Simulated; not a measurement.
# Pd10B4Cl4Be2, PBE: a self-consistent calculation at fixed positions

Program: an electronic-structure code (development build), plane waves with its own PAW datasets. The cell is a stack of two films. It was generated, and needn't be a real material.

## Input

Lengths are in Å, energies in eV and positions fractional. Keys for the starting density, mixing and convergence are left out.

```yaml
crystal:
  lattice:
    - [5.141267, 0.001228, 0.01968]
    - [-0.001283, -5.560875, -0.039719]
    - [0.045491, 0.087872, 11.79769]
  atoms:
    - { symbol: Pd, position: [0.821762, 0.916092, 0.169902] }
    - { symbol: Pd, position: [0.623483, 0.472742, 0.173073] }
    - { symbol: Pd, position: [0.802348, 0.90756, 0.389239] }
    - { symbol: Pd, position: [0.320301, 0.118353, 0.471683] }
    - { symbol: Pd, position: [0.169723, 0.590398, 0.470884] }
    - { symbol: Pd, position: [0.706613, 0.4658, 0.389943] }
    - { symbol: B, position: [0.564383, 0.13472, 0.287493] }
    - { symbol: B, position: [0.516136, 0.762853, 0.048842] }
    - { symbol: B, position: [0.931522, 0.269946, 0.040291] }
    - { symbol: B, position: [0.903627, 0.689136, 0.273745] }
    - { symbol: Pd, position: [0.312699, 0.808553, 0.26201] }
    - { symbol: Pd, position: [0.324949, 0.084353, 0.067871] }
    - { symbol: Pd, position: [0.120623, 0.607241, 0.072536] }
    - { symbol: Pd, position: [0.144984, 0.307133, 0.267254] }
    - { symbol: Cl, position: [0.763142, 0.34347, 0.868782] }
    - { symbol: Cl, position: [0.34331, 0.326525, 0.687499] }
    - { symbol: Cl, position: [0.706512, 0.83783, 0.678402] }
    - { symbol: Cl, position: [0.325026, 0.805646, 0.869054] }
    - { symbol: Be, position: [0.562118, 0.575137, 0.762334] }
    - { symbol: Be, position: [0.503881, 0.062455, 0.76255] }
kpoints:
  mp_grid: { grid: [4, 3, 2], shift: [0.5, 0.5, 0.0] }
magnetization:
  spin_polarized: false
scf:
  occupations: { method: fermi_dirac }
  lower_state_search: "off"
hamiltonian:
  pseudopotentials: { kind: paw }
  xc: pbe
basis:
  ecutwfc: 420
```

## Result

- Free energy: -74855.6845 eV per cell, -3742.7842 eV per atom (its zero depends on the PAW datasets)
- Energy extrapolated to zero smearing: -74855.5552 eV per cell
- Valence electrons: 224
- k-points at the start of the run: 12
- Spin: not polarised

Electrons near each atom are the smooth valence density's integral over a sphere (radii in Å: Pd 1.40, B 1.15, Cl 1.28, Be 1.31). The spheres may overlap, only waves up to 11 Å⁻¹ are summed, and the values aren't ionic charges.

| Atom | Electrons |
|---|---|
| Pd 1 | 17.82 |
| Pd 2 | 17.51 |
| Pd 3 | 17.64 |
| Pd 4 | 17.12 |
| Pd 5 | 17.16 |
| Pd 6 | 17.45 |
| B 7 | 2.71 |
| B 8 | 2.66 |
| B 9 | 2.42 |
| B 10 | 3.65 |
| Pd 11 | 17.45 |
| Pd 12 | 17.37 |
| Pd 13 | 17.45 |
| Pd 14 | 17.26 |
| Cl 15 | 6.26 |
| Cl 16 | 6.37 |
| Cl 17 | 6.38 |
| Cl 18 | 6.30 |
| Be 19 | 2.59 |
| Be 20 | 2.58 |

Long-wave Fourier components of the smooth valence density, as its integral over the cell times exp(-iG·r), in electrons:

| h k l | d, Å | Re | Im |
|---|---|---|---|
| 0 0 1 | 11.796 | -8.08 | -90.6 |
| 0 0 2 | 5.898 | -4.54 | -0.03 |
| 0 1 0 | 5.560 | -4.70 | 11.0 |
| 1 0 0 | 5.141 | -4.11 | -19.0 |
| 0 1 -1 | 5.058 | -5.97 | 0.97 |
| 0 1 1 | 5.002 | 11.4 | 4.90 |
| 1 0 1 | 4.726 | -0.11 | -12.3 |
| 1 0 -1 | 4.700 | 0.21 | 6.67 |
| 0 1 -2 | 4.076 | -2.31 | 0.18 |
| 0 1 2 | 4.017 | 2.54 | -6.26 |
| 0 0 3 | 3.932 | -17.9 | -34.7 |
| 1 0 2 | 3.890 | -4.67 | -19.5 |
| 1 0 -2 | 3.861 | 17.5 | -24.8 |
| 1 -1 0 | 3.776 | 0.76 | -13.9 |

This state isn't known to be the ground state.
